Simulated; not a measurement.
# Se8Al4Li4, PBE: a self-consistent calculation at fixed positions

Program: an electronic-structure code (development build), plane waves with its own PAW datasets. The cell is a crystal's, with a point defect. It was generated, and needn't be a real material.

## Input

Lengths are in Å, energies in eV and positions fractional. Keys for the starting density, mixing and convergence are left out.

```yaml
crystal:
  lattice:
    - [6.761405, -0.055075, -0.094054]
    - [-0.066723, 8.344338, 0.08206]
    - [-0.089929, 0.064764, 6.34797]
  atoms:
    - { symbol: Se, position: [0.061933, 0.111463, 0.647832] }
    - { symbol: Se, position: [0.939571, 0.886515, 0.143902] }
    - { symbol: Al, position: [0.447699, 0.612033, 0.137552] }
    - { symbol: Se, position: [0.568457, 0.383457, 0.631676] }
    - { symbol: Se, position: [0.411999, 0.133304, 0.10334] }
    - { symbol: Se, position: [0.595325, 0.861935, 0.607024] }
    - { symbol: Se, position: [0.091196, 0.648433, 0.614152] }
    - { symbol: Se, position: [0.904049, 0.361759, 0.123034] }
    - { symbol: Se, position: [0.065646, 0.129182, 0.992757] }
    - { symbol: Al, position: [0.926455, 0.872776, 0.499159] }
    - { symbol: Al, position: [0.426633, 0.636299, 0.493761] }
    - { symbol: Al, position: [0.57759, 0.385038, 0.991329] }
    - { symbol: Li, position: [0.083782, 0.619506, 0.009153] }
    - { symbol: Li, position: [0.912178, 0.37847, 0.492257] }
    - { symbol: Li, position: [0.411807, 0.117595, 0.504401] }
    - { symbol: Li, position: [0.59438, 0.882551, 0.004933] }
kpoints:
  mp_grid: { grid: [3, 2, 3], shift: [0.5, 0.5, 0.0] }
magnetization:
  spin_polarized: false
scf:
  occupations: { method: fermi_dirac }
  lower_state_search: "off"
hamiltonian:
  pseudopotentials: { kind: paw }
  xc: pbe
basis:
  ecutwfc: 420
```

## Result

- Free energy: -46727.4107 eV per cell, -2920.4632 eV per atom (its zero depends on the PAW datasets)
- Energy extrapolated to zero smearing: -46727.3263 eV per cell
- Valence electrons: 152
- k-points at the start of the run: 9
- Spin: not polarised

Electrons near each atom are the smooth valence density's integral over a sphere (radii in Å: Se 1.40, Al 1.40, Li 1.40). The spheres may overlap, only waves up to 11 Å⁻¹ are summed, and the values aren't ionic charges.

| Atom | Electrons |
|---|---|
| Se 1 | 15.32 |
| Se 2 | 15.23 |
| Al 3 | 2.22 |
| Se 4 | 15.21 |
| Se 5 | 15.11 |
| Se 6 | 15.24 |
| Se 7 | 15.21 |
| Se 8 | 15.17 |
| Se 9 | 15.28 |
| Al 10 | 2.51 |
| Al 11 | 2.40 |
| Al 12 | 2.45 |
| Li 13 | 2.74 |
| Li 14 | 2.84 |
| Li 15 | 2.77 |
| Li 16 | 2.83 |

Long-wave Fourier components of the smooth valence density, as the integral over the cell of the density times exp(-iG·r), in electrons:

| h k l | d, Å | Re | Im |
|---|---|---|---|
| 0 1 0 | 8.342 | 19.6 | -16.4 |
| 1 0 0 | 6.759 | 22.9 | 1.59 |
| 0 0 1 | 6.345 | 3.74 | 9.36 |
| 1 -1 0 | 5.292 | 11.8 | -7.92 |
| 1 1 0 | 5.212 | 1.11 | -7.66 |
| 0 1 1 | 5.099 | 9.59 | -26.3 |
| 0 1 -1 | 5.003 | 19.3 | -16.2 |
| 1 0 -1 | 4.692 | 12.6 | 4.62 |
| 1 0 1 | 4.563 | 22.2 | -10.8 |
| 0 2 0 | 4.171 | -3.76 | 0.59 |
| 1 -1 -1 | 4.135 | 14.5 | -9.79 |
| 1 1 -1 | 4.045 | -6.23 | -19.5 |
| 1 1 1 | 4.009 | -1.59 | -2.53 |
| 1 -1 1 | 3.997 | 0.24 | 1.34 |

This state isn't known to be the ground state.
